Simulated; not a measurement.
# Rh3SmB, PBE: a self-consistent calculation at fixed positions

Program: an electronic-structure code (development build), plane waves with its own PAW datasets. The cell matches entry 1511314 of the Crystallography Open Database, at 0.988 times its volume per atom.

## Input

Lengths are in Å, energies in eV and positions fractional. Keys for the starting density, mixing and convergence are left out.

```yaml
crystal:
  lattice:
    - [4.17839371, 0.0, 0.0]
    - [0.0, 4.17839371, 0.0]
    - [0.0, 0.0, 4.17839371]
  atoms:
    - { symbol: Rh, position: [0.0, 0.5, 0.5], spin: 1.0 }
    - { symbol: Rh, position: [0.5, 0.0, 0.5], spin: -1.0 }
    - { symbol: Rh, position: [0.5, 0.5, 0.0], spin: 1.0 }
    - { symbol: Sm, position: [0.0, 0.0, 0.0], spin: -5.0 }
    - { symbol: B, position: [0.5, 0.5, 0.5] }
kpoints:
  mp_grid: { grid: [4, 4, 4], shift: [0.5, 0.5, 0.5] }
magnetization:
  spin_polarized: true
scf:
  occupations: { method: fermi_dirac }
hamiltonian:
  pseudopotentials: { kind: paw }
  xc: pbe
basis:
  ecutwfc: 420
```

## Result

- Free energy: -27611.9986 eV per cell, -5522.3997 eV per atom (its zero depends on the PAW datasets)
- Energy extrapolated to zero smearing: -27611.8573 eV per cell
- Valence electrons: 70
- k-points at the start of the run: 32 (the crystal's symmetry wasn't imposed)
- Spin: collinear
- Total spin moment of the cell: about -4.9 μB

Electrons near each atom are the smooth valence density's integral over a sphere (radii in Å: Rh 1.40, Sm 1.40, B 1.15). The spheres may overlap, only waves up to 11 Å⁻¹ are summed, and the values aren't ionic charges. The spin moments are the program's own, from other spheres that don't overlap.

| Atom | Electrons | Spin moment, μB |
|---|---|---|
| Rh 1 | 16.49 | 0.13 |
| Rh 2 | 16.49 | 0.13 |
| Rh 3 | 16.49 | 0.13 |
| Sm 4 | 13.89 | -5.23 |
| B 5 | 3.46 | -0.01 |

Long-wave Fourier components of the smooth valence density, as its integral over the cell times exp(-iG·r), in electrons:

| h k l | d, Å | Re | Im |
|---|---|---|---|
| 0 0 1 | 4.178 | -3.94 | 0.00 |
| 0 1 0 | 4.178 | -3.94 | 0.00 |
| 1 0 0 | 4.178 | -3.94 | 0.00 |
| 0 1 1 | 2.955 | -0.72 | 0.00 |
| 0 1 -1 | 2.955 | -0.72 | 0.00 |
| 1 0 1 | 2.955 | -0.72 | 0.00 |
| 1 0 -1 | 2.955 | -0.72 | 0.00 |
| 1 1 0 | 2.955 | -0.72 | 0.00 |
| 1 -1 0 | 2.955 | -0.72 | 0.00 |
| 1 1 1 | 2.412 | 31.6 | 0.00 |
| 1 1 -1 | 2.412 | 31.6 | 0.00 |
| 1 -1 1 | 2.412 | 31.6 | 0.00 |
| 1 -1 -1 | 2.412 | 31.6 | 0.00 |
| 0 0 2 | 2.089 | 27.3 | 0.00 |

This state isn't known to be the ground state. An open f shell has many self-consistent states, and a run often ends in a higher one.
